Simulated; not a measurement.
# Bi2O6Al2F, PBE: a self-consistent calculation at fixed positions

Program: an electronic-structure code (development build), plane waves with its own PAW datasets. The cell is a crystal's, with a point defect. It was generated, and needn't be a real material.

## Input

Lengths are in Å, energies in eV and positions fractional. Keys for the starting density, mixing and convergence are left out.

```yaml
crystal:
  lattice:
    - [2.739322, 4.726531, 0.012881]
    - [-2.724162, 4.717778, 0.008042]
    - [-0.001035, -3.13807, 4.526888]
  atoms:
    - { symbol: Bi, position: [0.003907, 0.99927, 0.999063] }
    - { symbol: Bi, position: [0.493648, 0.501331, 0.494808] }
    - { symbol: O, position: [0.493608, 0.435751, 0.87306] }
    - { symbol: O, position: [0.946674, 0.492942, 0.874948] }
    - { symbol: O, position: [0.439832, 0.949314, 0.878801] }
    - { symbol: O, position: [0.437914, 0.939849, 0.37126] }
    - { symbol: O, position: [0.936851, 0.992611, 0.369057] }
    - { symbol: O, position: [0.982357, 0.452655, 0.37249] }
    - { symbol: Al, position: [0.221529, 0.217863, 0.659962] }
    - { symbol: Al, position: [0.720976, 0.719771, 0.165487] }
    - { symbol: F, position: [0.07045, 0.786419, 0.568869] }
kpoints:
  mp_grid: { grid: [4, 4, 4], shift: [0.5, 0.0, 0.0] }
magnetization:
  spin_polarized: false
scf:
  occupations: { method: fermi_dirac }
hamiltonian:
  pseudopotentials: { kind: paw }
  xc: pbe
basis:
  ecutwfc: 420
```

## Result

- Free energy: -30078.7130 eV per cell, -2734.4285 eV per atom (its zero depends on the PAW datasets)
- Energy extrapolated to zero smearing: -30078.6642 eV per cell
- Valence electrons: 79
- k-points at the start of the run: 32
- Spin: not polarised

Electrons near each atom are the smooth valence density's integral over a sphere (radii in Å: Bi 1.40, O 0.95, Al 1.40, F 0.96). The spheres may overlap, only waves up to 11 Å⁻¹ are summed, and the values aren't ionic charges.

| Atom | Electrons |
|---|---|
| Bi 1 | 12.76 |
| Bi 2 | 12.71 |
| O 3 | 5.74 |
| O 4 | 5.73 |
| O 5 | 5.76 |
| O 6 | 5.76 |
| O 7 | 5.79 |
| O 8 | 5.78 |
| Al 9 | 3.40 |
| Al 10 | 3.54 |
| F 11 | 6.92 |

Long-wave Fourier components of the smooth valence density, as its integral over the cell times exp(-iG·r), in electrons:

| h k l | d, Å | Re | Im |
|---|---|---|---|
| 0 0 1 | 4.534 | -5.18 | 2.03 |
| 1 0 0 | 4.478 | 5.54 | -3.15 |
| 0 1 0 | 4.462 | 1.40 | 6.10 |
| 1 1 -1 | 4.455 | -1.25 | -5.92 |
| 1 1 0 | 3.887 | 13.5 | -2.35 |
| 1 0 -1 | 3.880 | 4.00 | 6.98 |
| 0 1 -1 | 3.878 | 11.3 | 0.86 |
| 1 0 1 | 2.767 | 6.25 | -1.77 |
| 0 1 1 | 2.760 | 6.76 | -10.0 |
| 1 1 -2 | 2.754 | 8.05 | 10.5 |
| 1 -1 0 | 2.732 | 4.75 | -5.65 |
| 2 1 -1 | 2.731 | 3.14 | -3.81 |
| 1 2 -1 | 2.724 | 10.7 | -2.05 |
| 1 1 1 | 2.362 | -4.64 | -2.39 |

This state isn't known to be the ground state.
